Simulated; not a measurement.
# Eu4Pd2Si6, PBE: a self-consistent calculation at fixed positions

Program: an electronic-structure code (development build), plane waves with its own PAW datasets. The cell matches entry 7222803 of the Crystallography Open Database, at 1.007 times its volume per atom.

## Input

Lengths are in Å, energies in eV and positions fractional. Keys for the starting density, mixing and convergence are left out.

```yaml
crystal:
  lattice:
    - [4.169332, 7.221493, 0.0]
    - [-4.169332, 7.221493, 0.0]
    - [0.0, 0.0, 4.369209]
  atoms:
    - { symbol: Eu, position: [0.5, 0.5, 0.0] }
    - { symbol: Eu, position: [0.5, 0.0, 0.0] }
    - { symbol: Eu, position: [0.0, 0.5, 0.0] }
    - { symbol: Pd, position: [0.3333, 0.3334, 0.5] }
    - { symbol: Pd, position: [0.6666, 0.6667, 0.5] }
    - { symbol: Si, position: [0.16376, 0.16376, 0.5] }
    - { symbol: Si, position: [0.83624, 0.32752, 0.5] }
    - { symbol: Si, position: [0.67248, 0.16376, 0.5] }
    - { symbol: Si, position: [0.83624, 0.83624, 0.5] }
    - { symbol: Si, position: [0.16376, 0.67248, 0.5] }
    - { symbol: Si, position: [0.32752, 0.83624, 0.5] }
    - { symbol: Eu, position: [0.0, 0.0, 0.0] }
kpoints:
  mp_grid: { grid: [3, 3, 4], shift: [0.0, 0.0, 0.5] }
magnetization:
  spin_polarized: false
scf:
  occupations: { method: fermi_dirac }
  lower_state_search: "off"
hamiltonian:
  pseudopotentials: { kind: paw }
  xc: pbe
basis:
  ecutwfc: 420
```

## Result

- Free energy: -52809.7654 eV per cell, -4400.8138 eV per atom (its zero depends on the PAW datasets)
- Energy extrapolated to zero smearing: -52808.0239 eV per cell
- Valence electrons: 128
- k-points at the start of the run: 8
- Spin: not polarised

Electrons near each atom are the smooth valence density's integral over a sphere (radii in Å: Eu 1.40, Pd 1.40, Si 1.40). The spheres may overlap, only waves up to 11 Å⁻¹ are summed, and the values aren't ionic charges.

| Atom | Electrons |
|---|---|
| Eu 1 | 14.68 |
| Eu 2 | 14.68 |
| Eu 3 | 14.68 |
| Pd 4 | 17.43 |
| Pd 5 | 17.43 |
| Si 6 | 3.48 |
| Si 7 | 3.48 |
| Si 8 | 3.48 |
| Si 9 | 3.48 |
| Si 10 | 3.48 |
| Si 11 | 3.48 |
| Eu 12 | 14.73 |

Long-wave Fourier components of the smooth valence density, as its integral over the cell times exp(-iG·r), in electrons:

| h k l | d, Å | Re | Im |
|---|---|---|---|
| 0 1 0 | 7.221 | -12.9 | 0.01 |
| 1 0 0 | 7.221 | -12.9 | -0.01 |
| 1 1 0 | 7.221 | -12.9 | 0.00 |
| 0 0 1 | 4.369 | 7.63 | 0.00 |
| 1 -1 0 | 4.169 | 24.3 | 0.02 |
| 1 2 0 | 4.169 | 24.3 | -0.01 |
| 2 1 0 | 4.169 | 24.3 | 0.01 |
| 0 1 1 | 3.738 | 11.5 | 0.00 |
| 0 1 -1 | 3.738 | 11.5 | 0.00 |
| 1 0 1 | 3.738 | 11.5 | 0.00 |
| 1 0 -1 | 3.738 | 11.5 | 0.00 |
| 1 1 1 | 3.738 | 11.5 | 0.00 |
| 1 1 -1 | 3.738 | 11.5 | 0.00 |
| 0 2 0 | 3.611 | 26.2 | 0.01 |

This state isn't known to be the ground state.
